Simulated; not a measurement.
# Cl2H2Ca2, r2SCANh: a self-consistent calculation at fixed positions

Program: an electronic-structure code (development build), plane waves with its own PAW datasets. The cell is strained, with displaced atoms. It was generated, and needn't be a real material.

## Input

Lengths are in Å, energies in eV and positions fractional. Keys for the starting density, mixing and convergence are left out.

```yaml
crystal:
  lattice:
    - [3.925541, -0.002717, -0.024928]
    - [-0.002717, 3.818258, 0.000259]
    - [-0.044337, 0.000461, 6.831853]
  atoms:
    - { symbol: Cl, position: [0.206779, 0.277606, 0.593418] }
    - { symbol: Cl, position: [0.794024, 0.81864, 0.34615] }
    - { symbol: H, position: [0.673061, 0.226364, 0.017847] }
    - { symbol: H, position: [0.242691, 0.747323, 0.996226] }
    - { symbol: Ca, position: [0.27413, 0.242823, 0.20188] }
    - { symbol: Ca, position: [0.730971, 0.71054, 0.789936] }
kpoints:
  mp_grid: { grid: [3, 3, 2], shift: [0, 0, 0] }
magnetization:
  spin_polarized: false
scf:
  occupations: { method: fermi_dirac }
hamiltonian:
  pseudopotentials: { kind: paw }
  xc: r2scanh
basis:
  ecutwfc: 500
```

## Result

The hybrid ran on the mesh above. Its free energy and density were then corrected to a 5×5×3 mesh, by adding the change that an r2SCAN run showed between the two meshes.

- Free energy: -5851.6384 eV per cell, -975.2731 eV per atom (its zero depends on the PAW datasets)
- Valence electrons: 36
- k-points at the start of the run: 10
- Spin: not polarised

Electrons near each atom are the smooth valence density's integral over a sphere (radii in Å: Cl 1.28, H 0.66, Ca 1.40). The spheres may overlap, only waves up to 11 Å⁻¹ are summed, and the values aren't ionic charges.

| Atom | Electrons |
|---|---|
| Cl 1 | 6.30 |
| Cl 2 | 6.31 |
| H 3 | 0.68 |
| H 4 | 0.66 |
| Ca 5 | 8.46 |
| Ca 6 | 8.30 |

Long-wave Fourier components of the smooth valence density, as its integral over the cell times exp(-iG·r), in electrons:

| h k l | d, Å | Re | Im |
|---|---|---|---|
| 0 0 1 | 6.831 | -1.93 | -1.69 |
| 1 0 0 | 3.925 | 0.34 | -0.12 |
| 0 1 0 | 3.818 | -0.07 | -0.58 |
| 1 0 -1 | 3.422 | 3.62 | 0.78 |
| 0 0 2 | 3.416 | -8.53 | -0.62 |
| 1 0 1 | 3.385 | -8.44 | 0.56 |
| 0 1 1 | 3.333 | -6.88 | -2.66 |
| 0 1 -1 | 3.333 | 5.76 | 4.44 |
| 1 -1 0 | 2.739 | 14.5 | -0.16 |
| 1 1 0 | 2.735 | -14.0 | 0.91 |
| 1 0 -2 | 2.593 | 10.7 | -2.55 |
| 1 0 2 | 2.561 | -8.92 | -2.04 |
| 1 -1 -1 | 2.550 | -1.71 | -1.20 |
| 1 1 -1 | 2.547 | -1.63 | -0.98 |

This state isn't known to be the ground state.
